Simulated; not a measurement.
# O2Tb5SNi, r2SCAN: a self-consistent calculation at fixed positions

Program: an electronic-structure code (development build), plane waves with its own PAW datasets. The cell is a known structure type with other elements put in, then strained and with its atoms displaced. It was generated, and needn't be a real material.

## Input

Lengths are in Å, energies in eV and positions fractional. Keys for the starting density, mixing and convergence are left out.

```yaml
crystal:
  lattice:
    - [4.946275, -0.045154, 0.056137]
    - [-0.045154, 4.982969, -0.002149]
    - [0.099747, -0.003818, 8.728823]
  atoms:
    - { symbol: O, position: [0.999393, 0.990576, 0.220066] }
    - { symbol: O, position: [0.997242, 0.99977, 0.779475] }
    - { symbol: Tb, position: [0.991864, 0.503365, 0.259212] }
    - { symbol: Tb, position: [0.495191, 0.002368, 0.257577] }
    - { symbol: Tb, position: [0.999763, 0.491731, 0.741313] }
    - { symbol: Tb, position: [0.500649, 0.997578, 0.74228] }
    - { symbol: S, position: [0.510189, 0.507927, 0.500031] }
    - { symbol: Tb, position: [0.997845, 0.991083, 0.503567] }
    - { symbol: Ni, position: [0.004392, 0.993457, 0.99381] }
kpoints:
  mp_grid: { grid: [4, 4, 2], shift: [0.5, 0.0, 0.5] }
magnetization:
  spin_polarized: false
scf:
  occupations: { method: fermi_dirac }
  lower_state_search: standard
hamiltonian:
  pseudopotentials: { kind: paw }
  xc: r2scan
basis:
  ecutwfc: 500
```

## Result

- Free energy: -57650.2918 eV per cell, -6405.5880 eV per atom (its zero depends on the PAW datasets)
- Energy extrapolated to zero smearing: -57649.8594 eV per cell
- Valence electrons: 131
- k-points at the start of the run: 16
- Spin: not polarised

Electrons near each atom are the smooth valence density's integral over a sphere (radii in Å: O 0.95, Tb 1.40, S 1.32, Ni 1.38). The spheres may overlap, only waves up to 11 Å⁻¹ are summed, and the values aren't ionic charges.

| Atom | Electrons |
|---|---|
| O 1 | 5.68 |
| O 2 | 5.71 |
| Tb 3 | 16.84 |
| Tb 4 | 16.84 |
| Tb 5 | 16.85 |
| Tb 6 | 16.86 |
| S 7 | 5.16 |
| Tb 8 | 17.06 |
| Ni 9 | 17.73 |

Long-wave Fourier components of the smooth valence density, as its integral over the cell times exp(-iG·r), in electrons:

| h k l | d, Å | Re | Im |
|---|---|---|---|
| 0 0 1 | 8.727 | -7.25 | 1.08 |
| 0 1 0 | 4.982 | 37.7 | 1.62 |
| 1 0 0 | 4.945 | 37.7 | 0.57 |
| 0 0 2 | 4.364 | -33.0 | 0.60 |
| 1 0 1 | 4.345 | 6.90 | 0.05 |
| 0 1 -1 | 4.328 | 6.33 | -1.25 |
| 0 1 1 | 4.326 | 8.11 | 0.66 |
| 1 0 -1 | 4.261 | 6.57 | -1.84 |
| 1 -1 0 | 3.542 | -11.3 | -2.43 |
| 1 1 0 | 3.478 | -11.0 | -0.31 |
| 1 0 2 | 3.309 | 14.8 | 0.16 |
| 1 -1 1 | 3.301 | 0.60 | 0.39 |
| 0 1 -2 | 3.284 | 14.6 | 1.11 |
| 0 1 2 | 3.282 | 14.6 | 1.94 |

This state isn't known to be the ground state.
